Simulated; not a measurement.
# N2Na2Sb2, a composed functional: a self-consistent calculation at fixed positions

Program: an electronic-structure code (development build), plane waves with its own PAW datasets. The cell is a known structure type with other elements put in, then strained and with its atoms displaced. It was generated, and needn't be a real material.

## Input

Lengths are in Å, energies in eV and positions fractional. Keys for the starting density, mixing and convergence are left out.

```yaml
crystal:
  lattice:
    - [4.462015, 0.015526, 0.022339]
    - [0.015526, 4.427838, 0.007562]
    - [0.036679, 0.012417, 7.275675]
  atoms:
    - { symbol: "N", position: [0.936825, 0.05135, 0.961287] }
    - { symbol: "N", position: [0.493149, 0.42759, 0.034213] }
    - { symbol: Na, position: [0.483707, 0.006373, 0.646879] }
    - { symbol: Na, position: [0.973625, 0.515624, 0.351852] }
    - { symbol: Sb, position: [0.486733, 0.973427, 0.250005] }
    - { symbol: Sb, position: [0.997706, 0.481061, 0.79756] }
kpoints:
  mp_grid: { grid: [4, 4, 3], shift: [0.5, 0.0, 0.5] }
magnetization:
  spin_polarized: false
scf:
  occupations: { method: methfessel_paxton, width: 0.2817 }
  lower_state_search: "off"
hamiltonian:
  pseudopotentials: { kind: paw }
  xc: { exchange: b88, correlation: pbe }
basis:
  ecutwfc: 420
```

## Result

- Free energy: -16750.5599 eV per cell, -2791.7600 eV per atom (its zero depends on the PAW datasets)
- Energy extrapolated to zero smearing: -16750.5536 eV per cell
- Valence electrons: 58
- k-points at the start of the run: 24
- Spin: not polarised

Electrons near each atom are the smooth valence density's integral over a sphere (radii in Å: N 1.02, Na 1.40, Sb 1.40). The spheres may overlap, only waves up to 11 Å⁻¹ are summed, and the values aren't ionic charges.

| Atom | Electrons |
|---|---|
| N 1 | 4.35 |
| N 2 | 4.27 |
| Na 3 | 8.25 |
| Na 4 | 8.25 |
| Sb 5 | 12.87 |
| Sb 6 | 12.88 |

Long-wave Fourier components of the smooth valence density, as its integral over the cell times exp(-iG·r), in electrons:

| h k l | d, Å | Re | Im |
|---|---|---|---|
| 0 0 1 | 7.275 | 3.23 | -0.57 |
| 1 0 0 | 4.462 | -0.30 | 1.15 |
| 0 1 0 | 4.428 | 0.25 | -2.18 |
| 1 0 1 | 3.821 | 2.96 | 11.7 |
| 0 1 1 | 3.788 | 0.74 | -10.5 |
| 1 0 -1 | 3.787 | 2.72 | -9.53 |
| 0 1 -1 | 3.777 | -6.59 | 3.62 |
| 0 0 2 | 3.638 | -15.7 | 5.95 |
| 1 1 0 | 3.154 | -25.0 | -2.45 |
| 1 -1 0 | 3.132 | -25.5 | -0.08 |
| 1 1 1 | 2.904 | 10.4 | 2.21 |
| 1 1 -1 | 2.884 | 12.1 | 1.55 |
| 1 -1 1 | 2.882 | 8.92 | 2.87 |
| 1 -1 -1 | 2.872 | 12.0 | 2.42 |

This state isn't known to be the ground state.
